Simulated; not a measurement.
# PbO8Cu6, PBE +U: a self-consistent calculation at fixed positions

Program: an electronic-structure code (development build), plane waves with its own PAW datasets. The cell matches entry 2102005 of the Crystallography Open Database, at 1.016 times its volume per atom.

## Input

Lengths are in Å, energies in eV and positions fractional. Keys for the starting density, mixing and convergence are left out.

```yaml
crystal:
  lattice:
    - [0.0, 4.3351047, 4.3351047]
    - [4.3351047, 0.0, 4.3351047]
    - [4.3351047, 4.3351047, 0.0]
  atoms:
    - { symbol: Pb, position: [0.0, 0.0, 0.0], spin: 0.6 }
    - { symbol: O, position: [0.748, 0.252, 0.252], spin: 0.6 }
    - { symbol: O, position: [0.252, 0.748, 0.252], spin: 0.6 }
    - { symbol: O, position: [0.252, 0.748, 0.748], spin: 0.6 }
    - { symbol: O, position: [0.748, 0.252, 0.748], spin: 0.6 }
    - { symbol: O, position: [0.252, 0.252, 0.748], spin: 0.6 }
    - { symbol: O, position: [0.748, 0.748, 0.252], spin: 0.6 }
    - { symbol: O, position: [0.25, 0.25, 0.25], spin: 0.6 }
    - { symbol: O, position: [0.75, 0.75, 0.75], spin: 0.6 }
    - { symbol: Cu, position: [0.5, 0.0, 0.0], spin: 3.3 }
    - { symbol: Cu, position: [0.5, 0.0, 0.5], spin: -3.3 }
    - { symbol: Cu, position: [0.0, 0.5, 0.5], spin: -3.3 }
    - { symbol: Cu, position: [0.0, 0.5, 0.0], spin: 3.3 }
    - { symbol: Cu, position: [0.5, 0.5, 0.0], spin: -3.3 }
    - { symbol: Cu, position: [0.0, 0.0, 0.5], spin: -3.3 }
kpoints:
  mp_grid: { grid: [4, 4, 4], shift: [0.0, 0.0, 0.0] }
magnetization:
  spin_polarized: true
scf:
  occupations: { method: fermi_dirac, width: 0.0294 }
  lower_state_search: "off"
hamiltonian:
  pseudopotentials: { kind: paw }
  xc: pbe
  hubbard:
    projectors: all-electron-ortho-atomic
    sites: [{ species: Cu, l: d, u_eff: 5.72 }]
basis:
  ecutwfc: 420
```

## Result

- Free energy: -56175.5392 eV per cell, -3745.0359 eV per atom (its zero depends on the PAW datasets)
- Valence electrons: 176
- Spin: collinear
- Total spin moment of the cell: about 0.1 μB

Electrons near each atom are the smooth valence density's integral over a sphere (radii in Å: Pb 1.40, O 0.95, Cu 1.40). The spheres may overlap, only waves up to 11 Å⁻¹ are summed, and the values aren't ionic charges. The spin moments are the program's own, from other spheres that don't overlap.

| Atom | Electrons | Spin moment, μB |
|---|---|---|
| Pb 1 | 12.33 | 0.00 |
| O 2 | 5.61 | 0.01 |
| O 3 | 5.61 | 0.01 |
| O 4 | 5.61 | 0.01 |
| O 5 | 5.61 | 0.01 |
| O 6 | 5.63 | -0.17 |
| O 7 | 5.63 | -0.17 |
| O 8 | 5.62 | 0.19 |
| O 9 | 5.62 | 0.19 |
| Cu 10 | 18.46 | 0.53 |
| Cu 11 | 18.47 | -0.53 |
| Cu 12 | 18.47 | -0.53 |
| Cu 13 | 18.46 | 0.53 |
| Cu 14 | 18.57 | 0.03 |
| Cu 15 | 18.57 | 0.03 |

Long-wave Fourier components of the smooth valence density, as its integral over the cell times exp(-iG·r), in electrons:

| h k l | d, Å | Re | Im |
|---|---|---|---|
| 0 0 1 | 5.006 | 10.2 | 0.00 |
| 0 1 0 | 5.006 | 10.2 | 0.00 |
| 1 0 0 | 5.006 | 10.2 | 0.00 |
| 1 1 1 | 5.006 | 10.2 | 0.00 |
| 0 1 1 | 4.335 | -22.9 | 0.00 |
| 1 0 1 | 4.335 | -22.9 | 0.00 |
| 1 1 0 | 4.335 | -22.6 | 0.00 |
| 0 1 -1 | 3.065 | -21.7 | 0.00 |
| 1 0 -1 | 3.065 | -21.7 | 0.00 |
| 1 1 2 | 3.065 | -21.3 | 0.00 |
| 1 2 1 | 3.065 | -21.7 | 0.00 |
| 1 -1 0 | 3.065 | -21.3 | 0.00 |
| 2 1 1 | 3.065 | -21.7 | 0.00 |
| 1 1 -1 | 2.614 | 6.47 | 0.00 |

This state isn't known to be the ground state.
